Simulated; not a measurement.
# Hf2Ni4Sn2, PBE: a self-consistent calculation at fixed positions

Program: an electronic-structure code (development build), plane waves with its own PAW datasets. The cell is strained, with displaced atoms. It was generated, and needn't be a real material.

## Input

Lengths are in Å, energies in eV and positions fractional. Keys for the starting density, mixing and convergence are left out.

```yaml
crystal:
  lattice:
    - [-3.23249, -0.052402, 3.247499]
    - [3.043538, 0.00804, 3.058547]
    - [0.060442, 6.392038, -0.044363]
  atoms:
    - { symbol: Hf, position: [0.022433, 0.001068, 0.500711] }
    - { symbol: Hf, position: [0.522081, 0.506211, 0.01609] }
    - { symbol: Ni, position: [0.997507, 0.525879, 0.25103] }
    - { symbol: Ni, position: [0.441369, 0.97878, 0.804202] }
    - { symbol: Ni, position: [0.082597, 0.534606, 0.767231] }
    - { symbol: Ni, position: [0.495271, 0.992985, 0.240134] }
    - { symbol: Sn, position: [0.064475, 0.007059, 0.967271] }
    - { symbol: Sn, position: [0.472721, 0.500496, 0.519851] }
kpoints:
  mp_grid: { grid: [4, 4, 3], shift: [0.5, 0.5, 0.5] }
magnetization:
  spin_polarized: false
scf:
  occupations: { method: fermi_dirac }
  lower_state_search: "off"
hamiltonian:
  pseudopotentials: { kind: paw }
  xc: pbe
basis:
  ecutwfc: 420
```

## Result

- Free energy: -66850.9859 eV per cell, -8356.3732 eV per atom (its zero depends on the PAW datasets)
- Energy extrapolated to zero smearing: -66850.9225 eV per cell
- Valence electrons: 152
- k-points at the start of the run: 24
- Spin: not polarised

Electrons near each atom are the smooth valence density's integral over a sphere (radii in Å: Hf 1.40, Ni 1.38, Sn 1.40). The spheres may overlap, only waves up to 11 Å⁻¹ are summed, and the values aren't ionic charges.

| Atom | Electrons |
|---|---|
| Hf 1 | 24.00 |
| Hf 2 | 24.22 |
| Ni 3 | 17.72 |
| Ni 4 | 18.38 |
| Ni 5 | 18.08 |
| Ni 6 | 17.78 |
| Sn 7 | 12.92 |
| Sn 8 | 12.41 |

Long-wave Fourier components of the smooth valence density, as the integral over the cell of the density times exp(-iG·r), in electrons:

| h k l | d, Å | Re | Im |
|---|---|---|---|
| 0 0 1 | 6.391 | 8.12 | 0.70 |
| 1 0 0 | 4.581 | -1.77 | -20.0 |
| 0 1 0 | 4.315 | 0.42 | 8.94 |
| 1 0 -1 | 3.765 | -38.8 | -1.65 |
| 1 0 1 | 3.683 | -11.5 | 3.14 |
| 0 1 1 | 3.582 | -17.4 | 3.55 |
| 0 1 -1 | 3.570 | -13.8 | -0.62 |
| 0 0 2 | 3.195 | -0.66 | 7.89 |
| 1 1 0 | 3.148 | 1.04 | -4.44 |
| 1 -1 0 | 3.133 | -2.83 | -7.13 |
| 1 1 -1 | 2.839 | -4.95 | -12.7 |
| 1 -1 -1 | 2.834 | -3.97 | -6.31 |
| 1 1 1 | 2.810 | -8.16 | 0.11 |
| 1 -1 1 | 2.793 | -9.74 | -1.58 |

This state isn't known to be the ground state. Spin polarisation was switched off, and a magnetic state may lie much lower.
